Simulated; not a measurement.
# Si4Ni2, LDA with spin-orbit coupling: a self-consistent calculation at fixed positions

Program: an electronic-structure code (development build), plane waves with its own PAW datasets. The cell matches entry 1537763 of the Crystallography Open Database, at 0.987 times its volume per atom.

## Input

Lengths are in Å, energies in eV and positions fractional. Keys for the starting density, mixing and convergence are left out.

```yaml
crystal:
  lattice:
    - [2.69109524, 5.38219049, 2.69109524]
    - [2.69109524, 0.0, 2.69109524]
    - [-2.69109524, 0.0, 2.69109524]
  atoms:
    - { symbol: Si, position: [0.25, 0.25, 0.0] }
    - { symbol: Si, position: [0.75, 0.25, 0.5] }
    - { symbol: Si, position: [0.25, 0.75, 0.5] }
    - { symbol: Si, position: [0.75, 0.75, 0.0] }
    - { symbol: Ni, position: [0.0, 0.0, 0.0], spin: 2, spin_axis: [-0.70711, 0.0, 0.70711] }
    - { symbol: Ni, position: [0.5, 0.0, 0.5], spin: 2, spin_axis: [-0.70711, 0.0, 0.70711] }
kpoints:
  mp_grid: { grid: [4, 6, 5], shift: [0.5, 0.0, 0.5] }
magnetization:
  noncollinear: true
  spin_orbit: true
scf:
  occupations: { method: fermi_dirac }
hamiltonian:
  pseudopotentials: { kind: paw_fr }
  xc: lda
basis:
  ecutwfc: 420
```

## Result

- Free energy: -13984.7929 eV per cell, -2330.7988 eV per atom (its zero depends on the PAW datasets)
- Energy extrapolated to zero smearing: -13984.7707 eV per cell
- Valence electrons: 52
- k-points at the start of the run: 36
- Spin: spinor wavefunctions, with every site's spin moment under 0.01 μB

Electrons near each atom are the smooth valence density's integral over a sphere (radii in Å: Si 1.40, Ni 1.38). The spheres may overlap, only waves up to 11 Å⁻¹ are summed, and the values aren't ionic charges.

| Atom | Electrons |
|---|---|
| Si 1 | 3.68 |
| Si 2 | 3.68 |
| Si 3 | 3.68 |
| Si 4 | 3.68 |
| Ni 5 | 18.65 |
| Ni 6 | 18.65 |

Long-wave Fourier components of the smooth valence density, as its integral over the cell times exp(-iG·r), in electrons:

| h k l | d, Å | Re | Im |
|---|---|---|---|
| 0 1 0 | 3.107 | 27.8 | 0.00 |
| 1 0 1 | 3.107 | 27.8 | 0.00 |
| 1 0 -1 | 3.107 | 27.8 | 0.00 |
| 2 1 0 | 3.107 | 27.8 | 0.00 |
| 2 0 0 | 2.691 | 22.8 | 0.00 |
| 1 1 1 | 2.691 | 22.8 | 0.00 |
| 1 1 -1 | 2.691 | 22.8 | 0.00 |
| 1 -1 1 | 1.903 | 19.6 | 0.00 |
| 1 -1 -1 | 1.903 | 19.6 | 0.00 |
| 3 1 1 | 1.903 | 19.6 | 0.00 |
| 3 1 -1 | 1.903 | 19.6 | 0.00 |
| 0 0 2 | 1.903 | 19.7 | 0.00 |
| 2 2 0 | 1.903 | 19.7 | 0.00 |
| 4 1 0 | 1.623 | 16.8 | 0.00 |

This state isn't known to be the ground state.
